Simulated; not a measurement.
# I2O2Cl2, revPBE: a self-consistent calculation at fixed positions

Program: an electronic-structure code (development build), plane waves with its own PAW datasets. The cell is strained, with displaced atoms. It was generated, and needn't be a real material.

## Input

Lengths are in Å, energies in eV and positions fractional. Keys for the starting density, mixing and convergence are left out.

```yaml
crystal:
  lattice:
    - [4.090901, -0.000532, -0.005307]
    - [-0.000461, 3.541248, 0.021617]
    - [-0.01055, 0.049579, 8.155721]
  atoms:
    - { symbol: I, position: [0.018742, 0.51742, 0.118777] }
    - { symbol: I, position: [0.506206, 0.962673, 0.87477] }
    - { symbol: O, position: [0.994956, 0.995685, 0.967785] }
    - { symbol: O, position: [0.501713, 0.516891, 0.033146] }
    - { symbol: Cl, position: [0.993332, 0.978806, 0.351113] }
    - { symbol: Cl, position: [0.518154, 0.485509, 0.666624] }
kpoints:
  mp_grid: { grid: [5, 5, 3], shift: [0.0, 0.0, 0.5] }
magnetization:
  spin_polarized: false
scf:
  occupations: { method: gaussian, width: 0.0298 }
  lower_state_search: "off"
hamiltonian:
  pseudopotentials: { kind: paw }
  xc: revpbe
basis:
  ecutwfc: 420
```

## Result

- Free energy: -18329.3824 eV per cell, -3054.8971 eV per atom (its zero depends on the PAW datasets)
- Energy extrapolated to zero smearing: -18329.3801 eV per cell
- Valence electrons: 60
- k-points at the start of the run: 38
- Spin: not polarised

Electrons near each atom are the smooth valence density's integral over a sphere (radii in Å: I 1.40, O 0.95, Cl 1.28). The spheres may overlap, only waves up to 11 Å⁻¹ are summed, and the values aren't ionic charges.

| Atom | Electrons |
|---|---|
| I 1 | 15.26 |
| I 2 | 15.34 |
| O 3 | 5.72 |
| O 4 | 5.74 |
| Cl 5 | 6.23 |
| Cl 6 | 6.32 |

Long-wave Fourier components of the smooth valence density, as its integral over the cell times exp(-iG·r), in electrons:

| h k l | d, Å | Re | Im |
|---|---|---|---|
| 0 0 1 | 8.155 | 26.5 | 0.78 |
| 1 0 0 | 4.091 | -0.03 | -0.01 |
| 0 0 2 | 4.078 | 6.40 | 0.48 |
| 1 0 -1 | 3.660 | 1.39 | 20.5 |
| 1 0 1 | 3.653 | -1.71 | -22.1 |
| 0 1 0 | 3.541 | -0.21 | 4.65 |
| 0 1 1 | 3.263 | -0.94 | 13.0 |
| 0 1 -1 | 3.234 | -0.61 | -6.88 |
| 1 0 -2 | 2.892 | 2.80 | 9.67 |
| 1 0 2 | 2.884 | 0.12 | -9.96 |
| 0 0 3 | 2.718 | 0.46 | -1.80 |
| 0 1 2 | 2.690 | -1.69 | 27.0 |
| 1 -1 0 | 2.678 | -3.91 | 2.05 |
| 1 1 0 | 2.677 | -3.83 | 0.49 |

This state isn't known to be the ground state.
